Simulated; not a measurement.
# Sc2Cu2O6, PBE +U: a self-consistent calculation at fixed positions

Program: an electronic-structure code (development build), plane waves with its own PAW datasets. The cell is a known structure type with other elements put in, at an estimated volume. It was generated, and needn't be a real material.

## Input

Lengths are in Å, energies in eV and positions fractional. Keys for the starting density, mixing and convergence are left out.

```yaml
crystal:
  lattice:
    - [2.65108475, 4.59181183, 0.0]
    - [-2.65108475, 4.59181183, 0.0]
    - [0.0, -3.06120485, 4.73961934]
  symmetry: { detect: false, time_reversal: true }
  atoms:
    - { symbol: Sc, position: [0.2105, 0.2105, 0.6315] }
    - { symbol: Sc, position: [0.7105, 0.7105, 0.1315] }
    - { symbol: Cu, position: [0.0, 0.0, 0.0], spin: 1.0 }
    - { symbol: Cu, position: [0.5, 0.5, 0.5], spin: 1.0 }
    - { symbol: O, position: [0.1205, 0.3997, 0.3135] }
    - { symbol: O, position: [0.7933, 0.1205, 0.3135] }
    - { symbol: O, position: [0.3997, 0.7933, 0.3135] }
    - { symbol: O, position: [0.2933, 0.8997, 0.8135] }
    - { symbol: O, position: [0.8997, 0.6205, 0.8135] }
    - { symbol: O, position: [0.6205, 0.2933, 0.8135] }
kpoints:
  mp_grid: { grid: [4, 4, 4], shift: [0.0, 0.0, 0.0] }
magnetization:
  spin_polarized: true
scf:
  occupations: { method: fermi_dirac }
  lower_state_search: standard
hamiltonian:
  pseudopotentials: { kind: paw }
  xc: pbe
  hubbard:
    projectors: all-electron-ortho-atomic
    sites:
      - { species: Cu, l: d, u_eff: 6.81 }
      - { species: O, l: p, u_eff: 0.0 }
    v: [{ species: [Cu, O], l: [d, p], v: 0.2, r_cut: 2.398 }]
basis:
  ecutwfc: 420
```

## Result

- Free energy: -20926.8077 eV per cell, -2092.6808 eV per atom (its zero depends on the PAW datasets)
- Energy extrapolated to zero smearing: -20926.7905 eV per cell
- Valence electrons: 96
- k-points at the start of the run: 36
- Spin: collinear
- Total spin moment of the cell: about 0.0 μB

Electrons near each atom are the smooth valence density's integral over a sphere (radii in Å: Sc 1.40, Cu 1.40, O 0.95). The spheres may overlap, only waves up to 11 Å⁻¹ are summed, and the values aren't ionic charges. The spin moments are the program's own, from other spheres that don't overlap.

| Atom | Electrons | Spin moment, μB |
|---|---|---|
| Sc 1 | 9.87 | 0.01 |
| Sc 2 | 9.87 | -0.01 |
| Cu 3 | 18.79 | 0.67 |
| Cu 4 | 18.79 | -0.67 |
| O 5 | 5.62 | -0.03 |
| O 6 | 5.62 | -0.03 |
| O 7 | 5.62 | -0.03 |
| O 8 | 5.62 | 0.03 |
| O 9 | 5.62 | 0.03 |
| O 10 | 5.62 | 0.03 |

Long-wave Fourier components of the smooth valence density, as its integral over the cell times exp(-iG·r), in electrons:

| h k l | d, Å | Re | Im |
|---|---|---|---|
| 1 1 0 | 3.857 | 20.6 | -10.1 |
| 0 1 -1 | 3.857 | 20.6 | 10.1 |
| 1 0 -1 | 3.857 | 20.6 | 10.1 |
| 0 1 1 | 2.811 | 31.3 | 9.57 |
| 1 0 1 | 2.811 | 31.3 | 9.57 |
| 1 1 -2 | 2.811 | 31.3 | -9.57 |
| 1 -1 0 | 2.651 | 26.7 | 0.00 |
| 1 2 -1 | 2.651 | 26.7 | 0.00 |
| 2 1 -1 | 2.651 | 26.7 | 0.00 |
| 0 0 2 | 2.370 | 9.32 | 5.73 |
| 1 2 0 | 2.314 | 16.5 | -6.92 |
| 2 1 0 | 2.314 | -16.5 | 6.92 |
| 1 -1 1 | 2.314 | 16.5 | -6.92 |
| 1 -1 -1 | 2.314 | -16.5 | -6.92 |

This state isn't known to be the ground state.
